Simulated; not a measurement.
# Be2Cu2, r2SCAN: a self-consistent calculation at fixed positions

Program: an electronic-structure code (development build), plane waves with its own PAW datasets. The cell is strained, with displaced atoms. It was generated, and needn't be a real material.

## Input

Lengths are in Å, energies in eV and positions fractional. Keys for the starting density, mixing and convergence are left out.

```yaml
crystal:
  lattice:
    - [2.722941, -0.011607, -2.669696]
    - [0.021391, 2.578369, 0.032997]
    - [2.592645, 0.054388, 2.5394]
  atoms:
    - { symbol: Be, position: [0.012606, 0.991253, 0.998601] }
    - { symbol: Be, position: [0.499152, 0.985315, 0.514574] }
    - { symbol: Cu, position: [0.002332, 0.50948, 0.49633] }
    - { symbol: Cu, position: [0.491637, 0.518522, 0.994962] }
kpoints:
  mp_grid: { grid: [5, 7, 5], shift: [0.0, 0.5, 0.0] }
magnetization:
  spin_polarized: false
scf:
  occupations: { method: fermi_dirac }
  lower_state_search: "off"
hamiltonian:
  pseudopotentials: { kind: paw }
  xc: r2scan
basis:
  ecutwfc: 500
```

## Result

- Free energy: -13449.3228 eV per cell, -3362.3307 eV per atom (its zero depends on the PAW datasets)
- Energy extrapolated to zero smearing: -13449.3033 eV per cell
- Valence electrons: 42
- k-points at the start of the run: 88
- Spin: not polarised

Electrons near each atom are the smooth valence density's integral over a sphere (radii in Å: Be 1.31, Cu 1.40). The spheres may overlap, only waves up to 11 Å⁻¹ are summed, and the values aren't ionic charges.

| Atom | Electrons |
|---|---|
| Be 1 | 2.48 |
| Be 2 | 2.49 |
| Cu 3 | 19.25 |
| Cu 4 | 19.26 |

Long-wave Fourier components of the smooth valence density, as the integral over the cell of the density times exp(-iG·r), in electrons:

| h k l | d, Å | Re | Im |
|---|---|---|---|
| 1 0 0 | 3.812 | 0.02 | -1.17 |
| 0 0 1 | 3.627 | 0.00 | 0.24 |
| 1 0 1 | 2.655 | -26.5 | -1.36 |
| 1 0 -1 | 2.602 | -26.3 | 0.24 |
| 0 1 0 | 2.578 | -26.1 | 2.46 |
| 1 -1 0 | 2.142 | -0.16 | 1.47 |
| 0 1 1 | 2.131 | 0.03 | 0.58 |
| 1 1 0 | 2.129 | 0.01 | 0.10 |
| 0 1 -1 | 2.072 | 0.09 | 0.75 |
| 2 0 0 | 1.906 | 21.7 | 0.82 |
| 1 1 1 | 1.866 | 21.3 | -0.89 |
| 1 -1 -1 | 1.855 | 21.1 | 1.69 |
| 1 -1 1 | 1.834 | 20.7 | 2.81 |
| 0 0 2 | 1.814 | 20.7 | 1.14 |

This state isn't known to be the ground state.
